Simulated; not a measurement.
# Ni2F4, PBE: a self-consistent calculation at fixed positions

Program: an electronic-structure code (development build), plane waves with its own PAW datasets. The cell is a slab in vacuum. It was generated, and needn't be a real material.

## Input

Lengths are in Å, energies in eV and positions fractional. Keys for the starting density, mixing and convergence are left out.

```yaml
crystal:
  lattice:
    - [9.266526, 0.0, 0.0]
    - [-0.186424, 4.737612, 0.0]
    - [0.0, 0.0, 18.00682278]
  atoms:
    - { symbol: Ni, position: [0.591587, 0.021851, 0.5279567] }
    - { symbol: Ni, position: [0.325379, 0.513794, 0.48934121] }
    - { symbol: F, position: [0.921859, 0.309297, 0.4742232] }
    - { symbol: F, position: [0.178271, 0.233918, 0.52419453] }
    - { symbol: F, position: [0.726048, 0.696951, 0.51955911] }
    - { symbol: F, position: [0.460151, 0.787327, 0.4720433] }
kpoints:
  mp_grid: { grid: [2, 4, 1], shift: [0.5, 0.0, 0.0] }
magnetization:
  spin_polarized: false
scf:
  occupations: { method: fermi_dirac }
hamiltonian:
  pseudopotentials: { kind: paw }
  xc: pbe
efield:
  axis: 3
  dipole_correction: true
  amplitude: 0.063
basis:
  ecutwfc: 420
```

## Result

- Free energy: -14902.5497 eV per cell, -2483.7583 eV per atom (its zero depends on the PAW datasets)
- Energy extrapolated to zero smearing: -14902.2113 eV per cell
- Valence electrons: 64
- k-points at the start of the run: 4
- Spin: not polarised

Electrons near each atom are the smooth valence density's integral over a sphere (radii in Å: Ni 1.38, F 0.96). The spheres may overlap, only waves up to 11 Å⁻¹ are summed, and the values aren't ionic charges.

| Atom | Electrons |
|---|---|
| Ni 1 | 17.00 |
| Ni 2 | 17.36 |
| F 3 | 6.38 |
| F 4 | 6.53 |
| F 5 | 6.53 |
| F 6 | 6.70 |

Long-wave Fourier components of the smooth valence density, as its integral over the cell times exp(-iG·r), in electrons:

| h k l | d, Å | Re | Im |
|---|---|---|---|
| 0 0 1 | 18.007 | -62.8 | 1.43 |
| 1 0 0 | 9.259 | -20.5 | -3.69 |
| 0 0 2 | 9.003 | 59.4 | -2.74 |
| 1 0 1 | 8.235 | 17.9 | 2.34 |
| 1 0 -1 | 8.235 | 22.3 | 5.18 |
| 1 0 2 | 6.455 | -14.7 | -1.25 |
| 1 0 -2 | 6.455 | -23.3 | -6.70 |
| 0 0 3 | 6.002 | -54.0 | 3.83 |
| 1 0 3 | 5.037 | 11.1 | 0.49 |
| 1 0 -3 | 5.037 | 23.5 | 8.12 |
| 0 1 0 | 4.738 | -2.42 | -0.72 |
| 2 0 0 | 4.630 | -3.65 | -0.03 |
| 0 1 1 | 4.582 | 3.35 | 4.30 |
| 0 1 -1 | 4.582 | 1.81 | -2.94 |

This state isn't known to be the ground state.
